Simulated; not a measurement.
# Ga2H2Sr, PBE with spin-orbit coupling: a self-consistent calculation at fixed positions

Program: an electronic-structure code (development build), plane waves with its own PAW datasets. The cell matches entry 4123997 of the Crystallography Open Database, at 0.997 times its volume per atom.

## Input

Lengths are in Å, energies in eV and positions fractional. Keys for the starting density, mixing and convergence are left out.

```yaml
crystal:
  lattice:
    - [2.194692, 3.801316, 0.0]
    - [-2.194692, 3.801316, 0.0]
    - [0.0, 0.0, 4.694919]
  atoms:
    - { symbol: Ga, position: [0.3333, 0.3334, 0.4656] }
    - { symbol: Ga, position: [0.6667, 0.6666, 0.5344] }
    - { symbol: H, position: [0.3333, 0.3334, 0.1067] }
    - { symbol: H, position: [0.6667, 0.6666, 0.8933] }
    - { symbol: Sr, position: [0.0, 0.0, 0.0] }
kpoints:
  mp_grid: { grid: [5, 5, 4], shift: [0.0, 0.0, 0.0] }
magnetization:
  noncollinear: true
  spin_orbit: true
scf:
  occupations: { method: cold, width: 0.018 }
hamiltonian:
  pseudopotentials: { kind: paw_fr }
  xc: pbe
basis:
  ecutwfc: 420
```

## Result

- Free energy: -11144.8006 eV per cell, -2228.9601 eV per atom (its zero depends on the PAW datasets)
- Energy extrapolated to zero smearing: -11144.8005 eV per cell
- Valence electrons: 38
- k-points at the start of the run: 33
- Spin: spinor wavefunctions, with every site's spin moment under 0.01 μB

Electrons near each atom are the smooth valence density's integral over a sphere (radii in Å: Ga 1.40, H 0.66, Sr 1.40). The spheres may overlap, only waves up to 11 Å⁻¹ are summed, and the values aren't ionic charges.

| Atom | Electrons |
|---|---|
| Ga 1 | 12.23 |
| Ga 2 | 12.23 |
| H 3 | 0.67 |
| H 4 | 0.67 |
| Sr 5 | 8.03 |

Long-wave Fourier components of the smooth valence density, as its integral over the cell times exp(-iG·r), in electrons:

| h k l | d, Å | Re | Im |
|---|---|---|---|
| 0 0 1 | 4.695 | -13.3 | 0.00 |
| 0 1 0 | 3.801 | -5.18 | 0.00 |
| 1 0 0 | 3.801 | -5.17 | 0.00 |
| 1 1 0 | 3.801 | -5.17 | 0.00 |
| 0 1 1 | 2.954 | 8.67 | 0.00 |
| 0 1 -1 | 2.954 | 16.9 | 0.00 |
| 1 0 1 | 2.954 | 8.66 | 0.00 |
| 1 0 -1 | 2.954 | 16.9 | 0.00 |
| 1 1 1 | 2.954 | 16.9 | 0.00 |
| 1 1 -1 | 2.954 | 8.66 | 0.00 |
| 0 0 2 | 2.348 | 17.8 | 0.00 |
| 1 2 0 | 2.195 | 18.6 | 0.00 |
| 1 -1 0 | 2.195 | 18.6 | 0.00 |
| 2 1 0 | 2.195 | 18.6 | 0.00 |

This state isn't known to be the ground state.
